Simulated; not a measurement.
# Sn2La6, LDA with spin-orbit coupling: a self-consistent calculation at fixed positions

Program: an electronic-structure code (development build), plane waves with its own PAW datasets. The cell is strained, with displaced atoms. It was generated, and needn't be a real material.

## Input

Lengths are in Å, energies in eV and positions fractional. Keys for the starting density, mixing and convergence are left out.

```yaml
crystal:
  lattice:
    - [5.220786, -0.217507, -5.236287]
    - [0.000106, 5.224444, 0.217613]
    - [5.1671, 0.217719, 5.1826]
  atoms:
    - { symbol: Sn, position: [0.002054, 0.981388, 0.990822] }
    - { symbol: Sn, position: [0.493657, 0.000467, 0.511239] }
    - { symbol: La, position: [0.258015, 0.453949, 0.767662] }
    - { symbol: La, position: [0.728095, 0.463964, 0.285985] }
    - { symbol: La, position: [0.974303, 0.004692, 0.508623] }
    - { symbol: La, position: [0.499375, 0.976784, 0.044726] }
    - { symbol: La, position: [0.278533, 0.481013, 0.235377] }
    - { symbol: La, position: [0.718123, 0.523613, 0.780907] }
kpoints:
  mp_grid: { grid: [3, 4, 3], shift: [0.5, 0.0, 0.5] }
magnetization:
  noncollinear: true
  spin_orbit: true
scf:
  occupations: { method: fermi_dirac }
hamiltonian:
  pseudopotentials: { kind: paw_fr }
  xc: lda
basis:
  ecutwfc: 420
```

## Result

- Free energy: -48253.6159 eV per cell, -6031.7020 eV per atom (its zero depends on the PAW datasets)
- Energy extrapolated to zero smearing: -48253.4439 eV per cell
- Valence electrons: 94
- k-points at the start of the run: 19
- Spin: spinor wavefunctions, with every site's spin moment under 0.01 μB

Electrons near each atom are the smooth valence density's integral over a sphere (radii in Å: Sn 1.40, La 1.40). The spheres may overlap, only waves up to 11 Å⁻¹ are summed, and the values aren't ionic charges.

| Atom | Electrons |
|---|---|
| Sn 1 | 12.22 |
| Sn 2 | 12.27 |
| La 3 | 8.23 |
| La 4 | 8.28 |
| La 5 | 8.21 |
| La 6 | 8.30 |
| La 7 | 8.28 |
| La 8 | 8.24 |

Long-wave Fourier components of the smooth valence density, as the integral over the cell of the density times exp(-iG·r), in electrons:

| h k l | d, Å | Re | Im |
|---|---|---|---|
| 1 0 0 | 7.385 | -5.30 | 0.65 |
| 0 0 1 | 7.309 | 1.25 | -0.39 |
| 0 1 0 | 5.211 | 8.30 | -1.47 |
| 1 0 -1 | 5.196 | 7.87 | -5.63 |
| 1 0 1 | 5.194 | 8.06 | 0.17 |
| 1 -1 0 | 4.380 | 5.64 | 0.10 |
| 0 1 1 | 4.367 | -2.57 | 2.68 |
| 1 1 0 | 4.144 | 1.40 | 0.78 |
| 0 1 -1 | 4.129 | -0.33 | 2.43 |
| 1 -1 -1 | 3.843 | 9.58 | -4.17 |
| 2 0 0 | 3.692 | 9.30 | 1.17 |
| 1 1 1 | 3.680 | 8.56 | -0.52 |
| 1 -1 1 | 3.677 | 9.73 | 4.24 |
| 0 0 2 | 3.654 | 8.72 | 0.82 |

This state isn't known to be the ground state.
